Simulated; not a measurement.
# ZnAl2Se4, PBE: a self-consistent calculation at fixed positions

Program: an electronic-structure code (development build), plane waves with its own PAW datasets. The cell matches entry 1537366 of the Crystallography Open Database, at 1.035 times its volume per atom.

## Input

Lengths are in Å, energies in eV and positions fractional. Keys for the starting density, mixing and convergence are left out.

```yaml
crystal:
  lattice:
    - [0.0, 5.566367, 0.0]
    - [5.566367, 0.0, 0.0]
    - [2.783184, 2.783184, -5.512757]
  atoms:
    - { symbol: Zn, position: [0.0, 0.0, 0.0] }
    - { symbol: Al, position: [0.75, 0.25, 0.5] }
    - { symbol: Se, position: [0.38, 0.39, 0.74] }
    - { symbol: Se, position: [0.61, 0.12, 0.26] }
    - { symbol: Se, position: [0.88, 0.87, 0.74] }
    - { symbol: Se, position: [0.13, 0.62, 0.26] }
    - { symbol: Al, position: [0.5, 0.5, 0.0] }
kpoints:
  mp_grid: { grid: [4, 4, 3], shift: [0.5, 0.5, 0.5] }
magnetization:
  spin_polarized: false
scf:
  occupations: { method: fermi_dirac }
  lower_state_search: "off"
hamiltonian:
  pseudopotentials: { kind: paw }
  xc: pbe
basis:
  ecutwfc: 420
```

## Result

- Free energy: -26276.1622 eV per cell, -3753.7375 eV per atom (its zero depends on the PAW datasets)
- Energy extrapolated to zero smearing: -26276.1622 eV per cell
- Valence electrons: 82
- k-points at the start of the run: 24
- Spin: not polarised

Electrons near each atom are the smooth valence density's integral over a sphere (radii in Å: Zn 1.40, Al 1.40, Se 1.40). The spheres may overlap, only waves up to 11 Å⁻¹ are summed, and the values aren't ionic charges.

| Atom | Electrons |
|---|---|
| Zn 1 | 11.30 |
| Al 2 | 2.23 |
| Se 3 | 15.14 |
| Se 4 | 15.14 |
| Se 5 | 15.14 |
| Se 6 | 15.14 |
| Al 7 | 2.25 |

Long-wave Fourier components of the smooth valence density, as its integral over the cell times exp(-iG·r), in electrons:

| h k l | d, Å | Re | Im |
|---|---|---|---|
| 0 0 1 | 5.513 | 6.97 | 0.00 |
| 0 1 0 | 4.969 | 7.53 | -0.24 |
| 1 0 0 | 4.969 | 7.53 | 0.24 |
| 0 1 1 | 4.969 | 7.53 | 0.24 |
| 1 0 1 | 4.969 | 7.53 | -0.24 |
| 1 1 1 | 3.936 | 9.37 | 0.00 |
| 1 -1 0 | 3.936 | 9.37 | 0.00 |
| 1 1 0 | 3.203 | 9.89 | 45.4 |
| 1 1 2 | 3.203 | 9.89 | -45.4 |
| 1 -1 1 | 3.203 | 9.89 | 45.4 |
| 1 -1 -1 | 3.203 | 9.89 | -45.4 |
| 0 1 2 | 3.067 | 9.11 | -1.23 |
| 0 1 -1 | 3.067 | 9.11 | 1.23 |
| 1 0 2 | 3.067 | 9.11 | 1.23 |

This state isn't known to be the ground state.
